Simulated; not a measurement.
# ReO5MgSr2, PBEsol: a self-consistent calculation at fixed positions

Program: an electronic-structure code (development build), plane waves with its own PAW datasets. The cell is a crystal's, with a point defect. It was generated, and needn't be a real material.

## Input

Lengths are in Å, energies in eV and positions fractional. Keys for the starting density, mixing and convergence are left out.

```yaml
crystal:
  lattice:
    - [-0.141253, 5.660233, 0.168132]
    - [5.759508, -0.141253, -0.181514]
    - [2.938208, 2.639925, -3.866495]
  atoms:
    - { symbol: Re, position: [0.000963, 0.010253, 0.995103] }
    - { symbol: O, position: [0.234707, 0.239031, 0.013985] }
    - { symbol: O, position: [0.260673, 0.766546, 0.009041] }
    - { symbol: O, position: [0.745447, 0.742536, 0.997566] }
    - { symbol: Mg, position: [0.492624, 0.464772, 0.011542] }
    - { symbol: O, position: [0.266301, 0.272343, 0.50267] }
    - { symbol: O, position: [0.730864, 0.761187, 0.502998] }
    - { symbol: Sr, position: [0.752312, 0.242683, 0.502866] }
    - { symbol: Sr, position: [0.229754, 0.739475, 0.503172] }
kpoints:
  mp_grid: { grid: [4, 4, 5], shift: [0.5, 0.0, 0.5] }
magnetization:
  spin_polarized: false
scf:
  occupations: { method: fermi_dirac, width: 0.0768 }
  lower_state_search: "off"
hamiltonian:
  pseudopotentials: { kind: paw }
  xc: pbesol
basis:
  ecutwfc: 420
```

## Result

- Free energy: -22444.1662 eV per cell, -2493.7962 eV per atom (its zero depends on the PAW datasets)
- Energy extrapolated to zero smearing: -22444.1016 eV per cell
- Valence electrons: 75
- k-points at the start of the run: 40
- Spin: not polarised

Electrons near each atom are the smooth valence density's integral over a sphere (radii in Å: Re 1.40, O 0.95, Mg 1.40, Sr 1.40). The spheres may overlap, only waves up to 11 Å⁻¹ are summed, and the values aren't ionic charges.

| Atom | Electrons |
|---|---|
| Re 1 | 14.14 |
| O 2 | 5.75 |
| O 3 | 5.61 |
| O 4 | 5.63 |
| Mg 5 | 10.02 |
| O 6 | 5.72 |
| O 7 | 5.67 |
| Sr 8 | 8.04 |
| Sr 9 | 8.05 |

Long-wave Fourier components of the smooth valence density, as its integral over the cell times exp(-iG·r), in electrons:

| h k l | d, Å | Re | Im |
|---|---|---|---|
| 0 1 1 | 4.749 | 4.00 | 3.71 |
| 1 0 0 | 4.686 | 2.70 | -5.72 |
| 0 1 0 | 4.472 | 3.06 | 2.86 |
| 1 0 1 | 4.432 | 2.04 | -4.79 |
| 1 -1 0 | 4.125 | 21.2 | 0.36 |
| 1 1 1 | 3.937 | 10.7 | -3.20 |
| 0 0 1 | 3.849 | 11.1 | -0.46 |
| 1 -1 -1 | 2.946 | 19.6 | -1.47 |
| 0 2 1 | 2.873 | 18.4 | 1.01 |
| 2 0 1 | 2.824 | 18.4 | 1.21 |
| 1 1 2 | 2.756 | 9.74 | 0.97 |
| 1 1 0 | 2.749 | 9.63 | 1.26 |
| 1 -1 1 | 2.699 | 17.5 | -2.14 |
| 1 -2 -1 | 2.537 | -1.04 | 6.50 |

This state isn't known to be the ground state.
